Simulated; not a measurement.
# Cd2SiPS6, a composed functional: a self-consistent calculation at fixed positions

Program: an electronic-structure code (development build), plane waves with its own PAW datasets. The cell is a crystal's, with a point defect. It was generated, and needn't be a real material.

## Input

Lengths are in Å, energies in eV and positions fractional. Keys for the starting density, mixing and convergence are left out.

```yaml
crystal:
  lattice:
    - [3.160564, 5.433709, 0.00744]
    - [-3.137361, 5.420313, -0.001999]
    - [-3.135243, 1.805581, 6.55023]
  atoms:
    - { symbol: Cd, position: [0.336492, 0.308759, 0.000889] }
    - { symbol: Cd, position: [0.65642, 0.636669, 0.001101] }
    - { symbol: Si, position: [0.078642, 0.877577, 0.16971] }
    - { symbol: P, position: [0.952425, 0.112394, 0.818916] }
    - { symbol: S, position: [0.803922, 0.103464, 0.291365] }
    - { symbol: S, position: [0.089158, 0.508, 0.260014] }
    - { symbol: S, position: [0.412199, 0.793412, 0.275498] }
    - { symbol: S, position: [0.258045, 0.882461, 0.735658] }
    - { symbol: S, position: [0.906481, 0.491317, 0.743161] }
    - { symbol: S, position: [0.60311, 0.165458, 0.734861] }
kpoints:
  mp_grid: { grid: [4, 4, 3], shift: [0.5, 0.0, 0.5] }
magnetization:
  spin_polarized: false
scf:
  occupations: { method: methfessel_paxton, width: 0.0241 }
  lower_state_search: "off"
hamiltonian:
  pseudopotentials: { kind: paw }
  xc: { exchange: r2scan, correlation: pbe }
basis:
  ecutwfc: 500
```

## Result

- Free energy: -23373.9572 eV per cell, -2337.3957 eV per atom (its zero depends on the PAW datasets)
- Energy extrapolated to zero smearing: -23373.9570 eV per cell
- Valence electrons: 85
- k-points at the start of the run: 24
- Spin: not polarised

Electrons near each atom are the smooth valence density's integral over a sphere (radii in Å: Cd 1.40, Si 1.40, P 1.39, S 1.32). The spheres may overlap, only waves up to 11 Å⁻¹ are summed, and the values aren't ionic charges.

| Atom | Electrons |
|---|---|
| Cd 1 | 18.49 |
| Cd 2 | 18.61 |
| Si 3 | 4.35 |
| P 4 | 5.31 |
| S 5 | 5.33 |
| S 6 | 5.36 |
| S 7 | 5.50 |
| S 8 | 5.46 |
| S 9 | 5.43 |
| S 10 | 5.34 |

Long-wave Fourier components of the smooth valence density, as its integral over the cell times exp(-iG·r), in electrons:

| h k l | d, Å | Re | Im |
|---|---|---|---|
| 0 0 1 | 6.554 | 35.5 | 0.76 |
| 1 0 0 | 5.263 | -11.5 | -0.42 |
| 0 1 1 | 5.238 | -10.0 | -1.17 |
| 1 1 0 | 5.230 | -8.40 | -4.59 |
| 1 0 -1 | 4.765 | -12.3 | -0.60 |
| 0 1 0 | 4.762 | -11.5 | -2.62 |
| 1 1 1 | 4.753 | -9.43 | -3.81 |
| 1 0 1 | 3.658 | -16.5 | -1.05 |
| 0 1 2 | 3.643 | -15.6 | -1.57 |
| 1 1 -1 | 3.641 | -15.3 | -2.49 |
| 0 0 2 | 3.277 | 9.28 | 1.57 |
| 0 1 -1 | 3.190 | -17.5 | -3.67 |
| 1 1 2 | 3.186 | -13.6 | 0.04 |
| 1 0 -2 | 3.186 | -15.9 | -1.16 |

This state isn't known to be the ground state.
